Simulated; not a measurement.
# Mg2Ba2Si2, r2SCANh: a self-consistent calculation at fixed positions

Program: an electronic-structure code (development build), plane waves with its own PAW datasets. The cell matches entry 9008329 of the Crystallography Open Database, at 1.020 times its volume per atom.

## Input

Lengths are in Å, energies in eV and positions fractional. Keys for the starting density, mixing and convergence are left out.

```yaml
crystal:
  lattice:
    - [4.639945, 0.0, 0.0]
    - [0.0, 4.639945, 0.0]
    - [0.0, 0.0, 7.921121]
  atoms:
    - { symbol: Mg, position: [0.0, 0.0, 0.0] }
    - { symbol: Mg, position: [0.5, 0.5, 0.0] }
    - { symbol: Ba, position: [0.5, 0.0, 0.661] }
    - { symbol: Ba, position: [0.0, 0.5, 0.339] }
    - { symbol: Si, position: [0.5, 0.0, 0.206] }
    - { symbol: Si, position: [0.0, 0.5, 0.794] }
kpoints:
  mp_grid: { grid: [3, 3, 1], shift: [0, 0, 0] }
magnetization:
  spin_polarized: false
scf:
  occupations: { method: fermi_dirac }
hamiltonian:
  pseudopotentials: { kind: paw }
  xc: r2scanh
basis:
  ecutwfc: 500
```

## Result

The hybrid ran on the mesh above. Its free energy and density were then corrected to a 4×4×3 mesh, by adding the change that an r2SCAN run showed between the two meshes.

- Free energy: -17062.5941 eV per cell, -2843.7657 eV per atom (its zero depends on the PAW datasets)
- Valence electrons: 48
- k-points at the start of the run: 3
- Spin: not polarised

Electrons near each atom are the smooth valence density's integral over a sphere (radii in Å: Mg 1.40, Ba 1.40, Si 1.40). The spheres may overlap, only waves up to 11 Å⁻¹ are summed, and the values aren't ionic charges.

| Atom | Electrons |
|---|---|
| Mg 1 | 8.92 |
| Mg 2 | 8.92 |
| Ba 3 | 7.37 |
| Ba 4 | 7.37 |
| Si 5 | 3.17 |
| Si 6 | 3.17 |

Long-wave Fourier components of the smooth valence density, as its integral over the cell times exp(-iG·r), in electrons:

| h k l | d, Å | Re | Im |
|---|---|---|---|
| 0 0 1 | 7.921 | 11.8 | 0.00 |
| 0 1 1 | 4.004 | 0.00 | 4.66 |
| 0 1 -1 | 4.004 | 0.00 | -4.66 |
| 1 0 1 | 4.004 | 0.00 | -4.66 |
| 1 0 -1 | 4.004 | 0.00 | 4.66 |
| 0 0 2 | 3.961 | 7.55 | 0.00 |
| 1 1 0 | 3.281 | 3.96 | 0.00 |
| 1 -1 0 | 3.281 | 3.96 | 0.00 |
| 1 1 1 | 3.031 | 17.4 | 0.00 |
| 1 1 -1 | 3.031 | 17.4 | 0.00 |
| 1 -1 1 | 3.031 | 17.4 | 0.00 |
| 1 -1 -1 | 3.031 | 17.4 | 0.00 |
| 0 1 2 | 3.012 | 0.00 | -7.31 |
| 0 1 -2 | 3.012 | 0.00 | 7.31 |

This state isn't known to be the ground state.
